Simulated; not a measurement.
# ThAs, a composed functional: a self-consistent calculation at fixed positions

Program: an electronic-structure code (development build), plane waves with its own PAW datasets. The cell matches entry 9008741 of the Crystallography Open Database, at 1.036 times its volume per atom.

## Input

Lengths are in Å, energies in eV and positions fractional. Keys for the starting density, mixing and convergence are left out.

```yaml
crystal:
  lattice:
    - [0.0, 3.021306, 3.021306]
    - [3.021306, 0.0, 3.021306]
    - [3.021306, 3.021306, 0.0]
  atoms:
    - { symbol: Th, position: [0.0, 0.0, 0.0] }
    - { symbol: As, position: [0.5, 0.5, 0.5] }
kpoints:
  mp_grid: { grid: [5, 5, 5], shift: [0.0, 0.0, 0.0] }
magnetization:
  spin_polarized: false
scf:
  occupations: { method: fermi_dirac }
  lower_state_search: "off"
hamiltonian:
  pseudopotentials: { kind: paw }
  xc: { exchange: r2scan, correlation: pbesol }
basis:
  ecutwfc: 500
```

## Result

- Free energy: -18133.9516 eV per cell, -9066.9758 eV per atom (its zero depends on the PAW datasets)
- Energy extrapolated to zero smearing: -18133.9307 eV per cell
- Valence electrons: 27
- k-points at the start of the run: 10
- Spin: not polarised

Electrons near each atom are the smooth valence density's integral over a sphere (radii in Å: Th 1.40, As 1.40). The spheres may overlap, only waves up to 11 Å⁻¹ are summed, and the values aren't ionic charges.

| Atom | Electrons |
|---|---|
| Th 1 | 8.46 |
| As 2 | 14.39 |

Long-wave Fourier components of the smooth valence density, as its integral over the cell times exp(-iG·r), in electrons:

| h k l | d, Å | Re | Im |
|---|---|---|---|
| 0 0 1 | 3.489 | -6.20 | 0.00 |
| 0 1 0 | 3.489 | -6.20 | 0.00 |
| 1 0 0 | 3.489 | -6.20 | 0.00 |
| 1 1 1 | 3.489 | -6.20 | 0.00 |
| 0 1 1 | 3.021 | 14.0 | 0.00 |
| 1 0 1 | 3.021 | 14.0 | 0.00 |
| 1 1 0 | 3.021 | 14.0 | 0.00 |
| 0 1 -1 | 2.136 | 9.02 | 0.00 |
| 1 0 -1 | 2.136 | 9.02 | 0.00 |
| 1 1 2 | 2.136 | 9.02 | 0.00 |
| 1 2 1 | 2.136 | 9.02 | 0.00 |
| 1 -1 0 | 2.136 | 9.02 | 0.00 |
| 2 1 1 | 2.136 | 9.02 | 0.00 |
| 0 1 2 | 1.822 | -5.79 | 0.00 |

This state isn't known to be the ground state.
